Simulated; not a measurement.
# VF4K2, r2SCAN +U: a self-consistent calculation at fixed positions

Program: an electronic-structure code (development build), plane waves with its own PAW datasets. The cell is a known structure type with other elements put in, at an estimated volume. It was generated, and needn't be a real material.

## Input

Lengths are in Å, energies in eV and positions fractional. Keys for the starting density, mixing and convergence are left out.

```yaml
crystal:
  lattice:
    - [0.0, 4.04783036, 0.0]
    - [4.04783036, 0.0, 0.0]
    - [2.02391518, 2.02391518, -6.60626872]
  atoms:
    - { symbol: V, position: [0.0, 0.0, 0.0] }
    - { symbol: F, position: [0.151, 0.151, 0.698] }
    - { symbol: F, position: [0.849, 0.849, 0.302] }
    - { symbol: K, position: [0.352, 0.352, 0.296] }
    - { symbol: K, position: [0.648, 0.648, 0.704] }
    - { symbol: F, position: [0.0, 0.5, 0.0] }
    - { symbol: F, position: [0.5, 0.0, 0.0] }
kpoints:
  mp_grid: { grid: [5, 5, 3], shift: [0.0, 0.0, 0.5] }
magnetization:
  spin_polarized: true
scf:
  occupations: { method: cold, width: 0.1333 }
hamiltonian:
  pseudopotentials: { kind: paw }
  xc: r2scan
  hubbard:
    projectors: all-electron-ortho-atomic
    sites: [{ species: V, l: d, u_eff: 3.21 }]
total_charge: 1
basis:
  ecutwfc: 500
```

## Result

- Free energy: -9256.1668 eV per cell, -1322.3095 eV per atom (its zero depends on the PAW datasets)
- Energy extrapolated to zero smearing: -9256.1668 eV per cell
- Valence electrons: 58
- k-points at the start of the run: 24
- Spin: collinear
- Total spin moment of the cell: about 2.0 μB

Electrons near each atom are the smooth valence density's integral over a sphere (radii in Å: V 1.40, F 0.96, K 1.40). The spheres may overlap, only waves up to 11 Å⁻¹ are summed, and the values aren't ionic charges. The spin moments are the program's own, from other spheres that don't overlap.

| Atom | Electrons | Spin moment, μB |
|---|---|---|
| V 1 | 12.18 | 1.60 |
| F 2 | 6.71 | -0.01 |
| F 3 | 6.71 | -0.01 |
| K 4 | 7.81 | 0.00 |
| K 5 | 7.81 | 0.00 |
| F 6 | 6.76 | 0.01 |
| F 7 | 6.76 | 0.01 |

Eigenvalues of the Hubbard occupation matrices (spin up; spin down):

- V 1 3d: 0.10 0.14 0.20 0.99 0.99; 0.05 0.06 0.07 0.13 0.17

Long-wave Fourier components of the smooth valence density, as its integral over the cell times exp(-iG·r), in electrons:

| h k l | d, Å | Re | Im |
|---|---|---|---|
| 0 0 1 | 6.606 | 16.0 | 0.00 |
| 0 1 0 | 3.870 | 9.19 | 0.00 |
| 0 1 1 | 3.870 | 9.19 | 0.00 |
| 1 0 0 | 3.870 | 9.19 | 0.00 |
| 1 0 1 | 3.870 | 9.19 | 0.00 |
| 0 0 2 | 3.303 | 1.63 | 0.00 |
| 0 1 2 | 2.980 | 6.93 | 0.00 |
| 0 1 -1 | 2.980 | 6.93 | 0.00 |
| 1 0 2 | 2.980 | 6.93 | 0.00 |
| 1 0 -1 | 2.980 | 6.93 | 0.00 |
| 1 1 1 | 2.862 | 17.5 | 0.00 |
| 1 -1 0 | 2.862 | 17.7 | 0.00 |
| 1 1 0 | 2.626 | -8.65 | 0.00 |
| 1 1 2 | 2.626 | -8.65 | 0.00 |

This state isn't known to be the ground state.
